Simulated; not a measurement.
# F4S4Hg6, a composed functional: a self-consistent calculation at fixed positions

Program: an electronic-structure code (development build), plane waves with its own PAW datasets. The cell is a slab in vacuum. It was generated, and needn't be a real material.

## Input

Lengths are in Å, energies in eV and positions fractional. Keys for the starting density, mixing and convergence are left out.

```yaml
crystal:
  lattice:
    - [7.08282, 0.0, 0.0]
    - [2.559136, -6.576284, 0.0]
    - [0.0, 0.0, 16.692998]
  atoms:
    - { symbol: F, position: [0.801435, 0.325775, 0.155656] }
    - { symbol: F, position: [0.011889, 0.447787, 0.328201] }
    - { symbol: F, position: [0.307475, 0.704201, 0.116857] }
    - { symbol: F, position: [0.063465, 0.445797, 0.017184] }
    - { symbol: S, position: [0.748652, 0.792117, 0.164458] }
    - { symbol: S, position: [0.481964, 0.507169, 0.333333] }
    - { symbol: S, position: [0.115638, 0.927849, 0.300646] }
    - { symbol: S, position: [0.349568, 0.17804, 0.161889] }
    - { symbol: Hg, position: [0.686229, 0.656978, 0.053994] }
    - { symbol: Hg, position: [0.108238, 0.067578, 0.09961] }
    - { symbol: Hg, position: [0.085099, 0.481805, 0.170073] }
    - { symbol: Hg, position: [0.7224, 0.18552, 0.297567] }
    - { symbol: Hg, position: [0.611188, 0.674433, 0.235118] }
    - { symbol: Hg, position: [0.497173, 0.266715, 0.069811] }
kpoints:
  mp_grid: { grid: [3, 3, 1], shift: [0.0, 0.5, 0.0] }
magnetization:
  spin_polarized: false
scf:
  occupations: { method: fermi_dirac, width: 0.0174 }
  lower_state_search: "off"
hamiltonian:
  pseudopotentials: { kind: paw }
  xc: { exchange: r2scan, correlation: pbe }
basis:
  ecutwfc: 500
```

## Result

- Free energy: -89805.8821 eV per cell, -6414.7059 eV per atom (its zero depends on the PAW datasets)
- Energy extrapolated to zero smearing: -89805.8797 eV per cell
- Valence electrons: 172
- k-points at the start of the run: 5
- Spin: not polarised

Electrons near each atom are the smooth valence density's integral over a sphere (radii in Å: F 0.96, S 1.32, Hg 1.40). The spheres may overlap, only waves up to 11 Å⁻¹ are summed, and the values aren't ionic charges.

| Atom | Electrons |
|---|---|
| F 1 | 6.68 |
| F 2 | 6.59 |
| F 3 | 6.65 |
| F 4 | 6.65 |
| S 5 | 6.41 |
| S 6 | 5.24 |
| S 7 | 4.89 |
| S 8 | 5.84 |
| Hg 9 | 18.58 |
| Hg 10 | 18.38 |
| Hg 11 | 18.53 |
| Hg 12 | 18.46 |
| Hg 13 | 19.14 |
| Hg 14 | 18.71 |

Long-wave Fourier components of the smooth valence density, as its integral over the cell times exp(-iG·r), in electrons:

| h k l | d, Å | Re | Im |
|---|---|---|---|
| 0 0 1 | 16.693 | 71.4 | -120 |
| 0 0 2 | 8.347 | -22.4 | -62.7 |
| 1 0 0 | 6.601 | -3.46 | 18.5 |
| 0 1 0 | 6.576 | -29.5 | -14.0 |
| 1 0 1 | 6.138 | 13.9 | -2.99 |
| 1 0 -1 | 6.138 | -18.4 | -5.23 |
| 0 1 1 | 6.119 | -21.3 | 15.6 |
| 0 1 -1 | 6.119 | -4.05 | -21.7 |
| 1 1 0 | 5.835 | -7.39 | -18.5 |
| 0 0 3 | 5.564 | 1.38 | -25.4 |
| 1 1 1 | 5.509 | -30.9 | -12.4 |
| 1 1 -1 | 5.509 | -5.07 | -11.2 |
| 1 0 2 | 5.177 | -14.9 | -15.6 |
| 1 0 -2 | 5.177 | 10.0 | -12.8 |

This state isn't known to be the ground state.
